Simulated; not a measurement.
# KBi4P3, PBE: a self-consistent calculation at fixed positions

Program: an electronic-structure code (development build), plane waves with its own PAW datasets. The cell is a known structure type with other elements put in, at an estimated volume. It was generated, and needn't be a real material.

## Input

Lengths are in Å, energies in eV and positions fractional. Keys for the starting density, mixing and convergence are left out.

```yaml
crystal:
  lattice:
    - [4.572439, 0.0, 0.0]
    - [-2.28622, 3.95985, 0.0]
    - [0.0, -2.639896, 12.879181]
  atoms:
    - { symbol: K, position: [0.5, 0.0, 0.5] }
    - { symbol: Bi, position: [0.30324, 0.60648, 0.90972] }
    - { symbol: Bi, position: [0.69676, 0.39352, 0.09028] }
    - { symbol: Bi, position: [0.08656, 0.17312, 0.25968] }
    - { symbol: Bi, position: [0.91344, 0.82688, 0.74032] }
    - { symbol: P, position: [0.23407, 0.46814, 0.70221] }
    - { symbol: P, position: [0.76593, 0.53186, 0.29779] }
    - { symbol: P, position: [0.0, 0.0, 0.0] }
kpoints:
  mp_grid: { grid: [5, 5, 2], shift: [0.0, 0.5, 0.0] }
magnetization:
  spin_polarized: false
scf:
  occupations: { method: fermi_dirac }
  lower_state_search: "off"
hamiltonian:
  pseudopotentials: { kind: paw }
  xc: pbe
basis:
  ecutwfc: 420
```

## Result

- Free energy: -53388.5843 eV per cell, -6673.5730 eV per atom (its zero depends on the PAW datasets)
- Energy extrapolated to zero smearing: -53388.4951 eV per cell
- Valence electrons: 84
- k-points at the start of the run: 18
- Spin: not polarised

Electrons near each atom are the smooth valence density's integral over a sphere (radii in Å: K 1.40, Bi 1.40, P 1.39). The spheres may overlap, only waves up to 11 Å⁻¹ are summed, and the values aren't ionic charges.

| Atom | Electrons |
|---|---|
| K 1 | 7.81 |
| Bi 2 | 12.85 |
| Bi 3 | 12.85 |
| Bi 4 | 12.87 |
| Bi 5 | 12.87 |
| P 6 | 4.49 |
| P 7 | 4.49 |
| P 8 | 4.33 |

Long-wave Fourier components of the smooth valence density, as its integral over the cell times exp(-iG·r), in electrons:

| h k l | d, Å | Re | Im |
|---|---|---|---|
| 0 0 1 | 12.879 | 15.9 | 0.00 |
| 0 0 2 | 6.440 | -9.56 | 0.00 |
| 0 0 3 | 4.293 | 2.59 | 0.00 |
| 1 -1 0 | 3.939 | 7.82 | 0.00 |
| 0 1 -1 | 3.939 | 7.83 | 0.00 |
| 1 0 0 | 3.939 | 7.82 | 0.00 |
| 1 -1 1 | 3.879 | -2.93 | 0.00 |
| 0 1 0 | 3.879 | -2.95 | 0.00 |
| 1 0 -1 | 3.879 | -2.93 | 0.00 |
| 0 1 -2 | 3.664 | 6.69 | 0.00 |
| 1 -1 -1 | 3.664 | 6.68 | 0.00 |
| 1 0 1 | 3.664 | 6.68 | 0.00 |
| 1 -1 2 | 3.524 | -36.1 | 0.00 |
| 0 1 1 | 3.524 | -36.1 | 0.00 |

This state isn't known to be the ground state.
